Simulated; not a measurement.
# PdPtF6, r2SCAN: a self-consistent calculation at fixed positions

Program: an electronic-structure code (development build), plane waves with its own PAW datasets. The cell is strained, with displaced atoms. It was generated, and needn't be a real material.

## Input

Lengths are in Å, energies in eV and positions fractional. Keys for the starting density, mixing and convergence are left out.

```yaml
crystal:
  lattice:
    - [4.997495, 0.003948, 0.009547]
    - [-2.495329, 4.329327, -0.004455]
    - [0.006764, -2.887183, 4.739188]
  atoms:
    - { symbol: Pd, position: [0.99672, 0.993262, 0.976475] }
    - { symbol: Pt, position: [0.43789, 0.947556, 0.514753] }
    - { symbol: F, position: [0.268689, 0.166026, 0.747126] }
    - { symbol: F, position: [0.579103, 0.88308, 0.758479] }
    - { symbol: F, position: [0.878495, 0.484535, 0.786306] }
    - { symbol: F, position: [0.695049, 0.81389, 0.242873] }
    - { symbol: F, position: [0.430751, 0.164989, 0.256587] }
    - { symbol: F, position: [0.091377, 0.541279, 0.289981] }
kpoints:
  mp_grid: { grid: [4, 5, 4], shift: [0.5, 0.5, 0.0] }
magnetization:
  spin_polarized: false
scf:
  occupations: { method: fermi_dirac, width: 0.1429 }
  lower_state_search: "off"
hamiltonian:
  pseudopotentials: { kind: paw }
  xc: r2scan
basis:
  ecutwfc: 500
```

## Result

- Free energy: -24371.8537 eV per cell, -3046.4817 eV per atom (its zero depends on the PAW datasets)
- Energy extrapolated to zero smearing: -24371.6704 eV per cell
- Valence electrons: 78
- k-points at the start of the run: 40
- Spin: not polarised

Electrons near each atom are the smooth valence density's integral over a sphere (radii in Å: Pd 1.40, Pt 1.40, F 0.96). The spheres may overlap, only waves up to 11 Å⁻¹ are summed, and the values aren't ionic charges.

| Atom | Electrons |
|---|---|
| Pd 1 | 17.12 |
| Pt 2 | 18.32 |
| F 3 | 6.85 |
| F 4 | 6.89 |
| F 5 | 6.71 |
| F 6 | 6.68 |
| F 7 | 6.66 |
| F 8 | 6.92 |

Long-wave Fourier components of the smooth valence density, as the integral over the cell of the density times exp(-iG·r), in electrons:

| h k l | d, Å | Re | Im |
|---|---|---|---|
| 0 0 1 | 4.739 | 0.60 | 3.39 |
| 1 0 0 | 4.148 | -2.53 | -3.69 |
| 0 1 -1 | 4.143 | -1.60 | -8.36 |
| 1 -1 0 | 4.135 | -3.19 | -2.90 |
| 1 -1 1 | 3.701 | 27.2 | 0.59 |
| 0 1 0 | 3.699 | 25.8 | 4.70 |
| 1 0 -1 | 3.694 | 24.4 | 5.44 |
| 1 0 1 | 2.752 | 18.8 | 7.49 |
| 0 1 -2 | 2.748 | 16.9 | 6.41 |
| 1 -1 -1 | 2.742 | 19.2 | -0.66 |
| 1 1 -1 | 2.502 | 2.57 | 3.89 |
| 2 -1 0 | 2.499 | 4.03 | 1.33 |
| 1 -2 1 | 2.498 | 3.83 | -4.08 |
| 1 -1 2 | 2.380 | 3.40 | 0.38 |

This state isn't known to be the ground state.
